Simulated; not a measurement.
# Al4Ca2, a composed functional: a self-consistent calculation at fixed positions

Program: an electronic-structure code (development build), plane waves with its own PAW datasets. The cell is a known structure type with other elements put in, then strained and with its atoms displaced. It was generated, and needn't be a real material.

## Input

Lengths are in Å, energies in eV and positions fractional. Keys for the starting density, mixing and convergence are left out.

```yaml
crystal:
  lattice:
    - [-0.020545, 3.920624, 3.936478]
    - [4.02861, -0.128063, 4.043996]
    - [3.957886, 3.957419, -0.05734]
  atoms:
    - { symbol: Al, position: [0.603511, 0.616435, 0.598288] }
    - { symbol: Al, position: [0.116517, 0.657262, 0.561372] }
    - { symbol: Al, position: [0.581892, 0.633606, 0.173713] }
    - { symbol: Al, position: [0.653907, 0.099357, 0.691206] }
    - { symbol: Ca, position: [0.96606, 0.108557, 0.945889] }
    - { symbol: Ca, position: [0.312473, 0.261503, 0.202116] }
kpoints:
  mp_grid: { grid: [2, 2, 2], shift: [0, 0, 0] }
magnetization:
  spin_polarized: false
scf:
  occupations: { method: fermi_dirac }
hamiltonian:
  pseudopotentials: { kind: paw }
  xc: { preset: r2scan0, exx: 0.382 }
basis:
  ecutwfc: 500
```

## Result

The hybrid ran on the mesh above. Its free energy and density were then corrected to a 4×4×4 mesh, by adding the change that an r2SCAN run showed between the two meshes.

- Free energy: -5803.2173 eV per cell, -967.2029 eV per atom (its zero depends on the PAW datasets)
- Valence electrons: 32
- k-points at the start of the run: 8
- Spin: not polarised

Electrons near each atom are the smooth valence density's integral over a sphere (radii in Å: Al 1.40, Ca 1.40). The spheres may overlap, only waves up to 11 Å⁻¹ are summed, and the values aren't ionic charges.

| Atom | Electrons |
|---|---|
| Al 1 | 2.14 |
| Al 2 | 2.12 |
| Al 3 | 2.20 |
| Al 4 | 2.12 |
| Ca 5 | 8.50 |
| Ca 6 | 8.51 |

Long-wave Fourier components of the smooth valence density, as the integral over the cell of the density times exp(-iG·r), in electrons:

| h k l | d, Å | Re | Im |
|---|---|---|---|
| 0 1 0 | 4.746 | 3.42 | -9.62 |
| 0 0 1 | 4.636 | 6.68 | -3.06 |
| 1 0 0 | 4.580 | 2.06 | -3.33 |
| 1 1 1 | 4.548 | 5.76 | 4.96 |
| 1 1 0 | 4.016 | 0.73 | 0.04 |
| 0 1 1 | 4.003 | 1.16 | -3.88 |
| 1 0 1 | 4.000 | -1.94 | 4.44 |
| 0 1 -1 | 2.894 | 7.69 | -7.19 |
| 1 -1 0 | 2.861 | 8.29 | 2.66 |
| 1 2 1 | 2.852 | 8.82 | -5.19 |
| 1 0 -1 | 2.818 | 9.33 | -4.01 |
| 1 1 2 | 2.798 | 10.1 | 1.74 |
| 2 1 1 | 2.778 | 9.55 | -2.77 |
| 1 2 0 | 2.461 | 4.26 | -0.07 |

This state isn't known to be the ground state.
